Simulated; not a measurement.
# P2K4Be, r2SCAN: a self-consistent calculation at fixed positions

Program: an electronic-structure code (development build), plane waves with its own PAW datasets. The cell is strained, with displaced atoms. It was generated, and needn't be a real material.

## Input

Lengths are in Å, energies in eV and positions fractional. Keys for the starting density, mixing and convergence are left out.

```yaml
crystal:
  lattice:
    - [5.885553, -0.048338, 0.065574]
    - [-2.984639, 5.100074, -0.040697]
    - [0.126214, -3.397626, 8.226632]
  atoms:
    - { symbol: P, position: [0.069813, 0.084175, 0.207654] }
    - { symbol: P, position: [0.889755, 0.874041, 0.760935] }
    - { symbol: K, position: [0.359193, 0.752076, 0.1311] }
    - { symbol: K, position: [0.653028, 0.276532, 0.885777] }
    - { symbol: K, position: [0.223659, 0.398923, 0.657668] }
    - { symbol: K, position: [0.806452, 0.603686, 0.375543] }
    - { symbol: Be, position: [0.9719, 0.957213, 0.982578] }
kpoints:
  mp_grid: { grid: [4, 4, 3], shift: [0.5, 0.0, 0.5] }
magnetization:
  spin_polarized: false
scf:
  occupations: { method: fermi_dirac }
  lower_state_search: "off"
hamiltonian:
  pseudopotentials: { kind: paw }
  xc: r2scan
basis:
  ecutwfc: 500
```

## Result

- Free energy: -7784.4759 eV per cell, -1112.0680 eV per atom (its zero depends on the PAW datasets)
- Energy extrapolated to zero smearing: -7784.4757 eV per cell
- Valence electrons: 48
- k-points at the start of the run: 24
- Spin: not polarised

Electrons near each atom are the smooth valence density's integral over a sphere (radii in Å: P 1.39, K 1.40, Be 1.31). The spheres may overlap, only waves up to 11 Å⁻¹ are summed, and the values aren't ionic charges.

| Atom | Electrons |
|---|---|
| P 1 | 4.51 |
| P 2 | 4.54 |
| K 3 | 7.83 |
| K 4 | 7.83 |
| K 5 | 7.83 |
| K 6 | 7.83 |
| Be 7 | 2.51 |

Long-wave Fourier components of the smooth valence density, as the integral over the cell of the density times exp(-iG·r), in electrons:

| h k l | d, Å | Re | Im |
|---|---|---|---|
| 0 0 1 | 8.220 | 4.65 | 0.78 |
| 1 -1 0 | 4.998 | 3.77 | -1.15 |
| 0 1 -1 | 4.974 | -2.86 | 0.80 |
| 1 0 0 | 4.970 | 2.88 | 1.06 |
| 1 -1 1 | 4.771 | -10.7 | 2.65 |
| 0 1 0 | 4.688 | -4.99 | 1.26 |
| 1 0 -1 | 4.647 | -4.62 | 0.11 |
| 0 0 2 | 4.110 | -7.14 | -0.54 |
| 1 0 1 | 3.944 | -6.45 | -0.58 |
| 0 1 -2 | 3.924 | -5.66 | 1.84 |
| 1 -1 -1 | 3.901 | -4.90 | -1.40 |
| 1 -1 2 | 3.593 | 12.9 | -4.01 |
| 0 1 1 | 3.532 | 16.8 | -2.54 |
| 1 0 -2 | 3.498 | 16.8 | 1.93 |

This state isn't known to be the ground state.
